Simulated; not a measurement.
# KTe2, a composed functional: a self-consistent calculation at fixed positions

Program: an electronic-structure code (development build), plane waves with its own PAW datasets. The cell is a crystal's, with a point defect. It was generated, and needn't be a real material.

## Input

Lengths are in Å, energies in eV and positions fractional. Keys for the starting density, mixing and convergence are left out.

```yaml
crystal:
  lattice:
    - [4.645137, -0.02004, -0.029677]
    - [-2.339924, 4.054197, 0.045011]
    - [-0.040929, -2.634483, 8.195568]
  atoms:
    - { symbol: K, position: [0.385565, 0.945436, 0.464138] }
    - { symbol: Te, position: [0.261699, 0.502934, 0.748579] }
    - { symbol: Te, position: [0.780328, 0.439419, 0.255781] }
kpoints:
  mp_grid: { grid: [5, 5, 3], shift: [0.0, 0.5, 0.0] }
magnetization:
  spin_polarized: false
scf:
  occupations: { method: fermi_dirac }
  lower_state_search: "off"
hamiltonian:
  pseudopotentials: { kind: paw }
  xc: { exchange: r2scan, correlation: pbesol }
basis:
  ecutwfc: 500
```

## Result

- Free energy: -15552.3462 eV per cell, -5184.1154 eV per atom (its zero depends on the PAW datasets)
- Energy extrapolated to zero smearing: -15552.1912 eV per cell
- Valence electrons: 41
- k-points at the start of the run: 38
- Spin: not polarised

Electrons near each atom are the smooth valence density's integral over a sphere (radii in Å: K 1.40, Te 1.40). The spheres may overlap, only waves up to 11 Å⁻¹ are summed, and the values aren't ionic charges.

| Atom | Electrons |
|---|---|
| K 1 | 7.93 |
| Te 2 | 13.85 |
| Te 3 | 13.96 |

Long-wave Fourier components of the smooth valence density, as its integral over the cell times exp(-iG·r), in electrons:

| h k l | d, Å | Re | Im |
|---|---|---|---|
| 0 0 1 | 8.214 | -8.48 | -1.82 |
| 0 0 2 | 4.107 | -17.6 | 3.39 |
| 1 -1 0 | 4.001 | -11.4 | -0.53 |
| 0 1 -1 | 3.981 | -1.12 | 0.26 |
| 1 0 0 | 3.959 | -3.26 | -4.23 |
| 0 1 0 | 3.859 | -16.0 | -1.94 |
| 1 -1 1 | 3.820 | -15.4 | 10.4 |
| 1 0 -1 | 3.820 | -16.9 | 5.51 |
| 1 -1 -1 | 3.409 | 24.7 | -5.10 |
| 0 1 -2 | 3.358 | 24.8 | 3.51 |
| 1 0 1 | 3.357 | 23.5 | 1.46 |
| 0 1 1 | 3.149 | -7.69 | -3.32 |
| 1 0 -2 | 3.117 | -5.19 | -1.35 |
| 1 -1 2 | 3.098 | 1.99 | -5.71 |

This state isn't known to be the ground state.
